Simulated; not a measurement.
# LiC2, a composed functional: a self-consistent calculation at fixed positions

Program: an electronic-structure code (development build), plane waves with its own PAW datasets. The cell is a crystal's, with a point defect. It was generated, and needn't be a real material.

## Input

Lengths are in Å, energies in eV and positions fractional. Keys for the starting density, mixing and convergence are left out.

```yaml
crystal:
  lattice:
    - [-0.023305, 3.122966, -0.130683]
    - [2.994604, -0.023305, -0.085247]
    - [1.557592, 1.660119, -2.921893]
  atoms:
    - { symbol: Li, position: [0.003143, 0.022872, 0.979996] }
    - { symbol: C, position: [0.394897, 0.362014, 0.212685] }
    - { symbol: C, position: [0.57829, 0.631839, 0.780081] }
kpoints:
  mp_grid: { grid: [4, 4, 4], shift: [0, 0, 0] }
magnetization:
  spin_polarized: false
scf:
  occupations: { method: fermi_dirac }
hamiltonian:
  pseudopotentials: { kind: paw }
  xc: { preset: r2scan0, exx: 0.347 }
basis:
  ecutwfc: 500
```

## Result

The hybrid ran on the mesh above. Its free energy and density were then corrected to a 7×7×6 mesh, by adding the change that an r2SCAN run showed between the two meshes.

- Free energy: -703.2954 eV per cell, -234.4318 eV per atom (its zero depends on the PAW datasets)
- Valence electrons: 11
- k-points at the start of the run: 36
- Spin: not polarised

Electrons near each atom are the smooth valence density's integral over a sphere (radii in Å: Li 1.40, C 1.06). The spheres may overlap, only waves up to 11 Å⁻¹ are summed, and the values aren't ionic charges.

| Atom | Electrons |
|---|---|
| Li 1 | 3.56 |
| C 2 | 4.19 |
| C 3 | 4.19 |

Long-wave Fourier components of the smooth valence density, as its integral over the cell times exp(-iG·r), in electrons:

| h k l | d, Å | Re | Im |
|---|---|---|---|
| 1 0 1 | 2.823 | -1.20 | -0.13 |
| 0 0 1 | 2.804 | 2.77 | 0.26 |
| 0 1 1 | 2.701 | -1.74 | -0.18 |
| 1 0 0 | 2.633 | -1.57 | -0.32 |
| 0 1 0 | 2.581 | -0.87 | -0.30 |
| 1 -1 0 | 2.178 | 4.29 | 0.37 |
| 1 1 1 | 2.138 | 4.34 | 0.30 |
| 1 1 2 | 1.784 | 1.90 | 0.20 |
| 1 -1 1 | 1.734 | 1.37 | 0.35 |
| 1 -1 -1 | 1.706 | 2.08 | 0.03 |
| 1 0 2 | 1.664 | 1.71 | 0.35 |
| 1 1 0 | 1.627 | 1.71 | -0.17 |
| 0 1 2 | 1.626 | 1.48 | 0.14 |
| 2 0 1 | 1.558 | 2.36 | 0.33 |

This state isn't known to be the ground state.
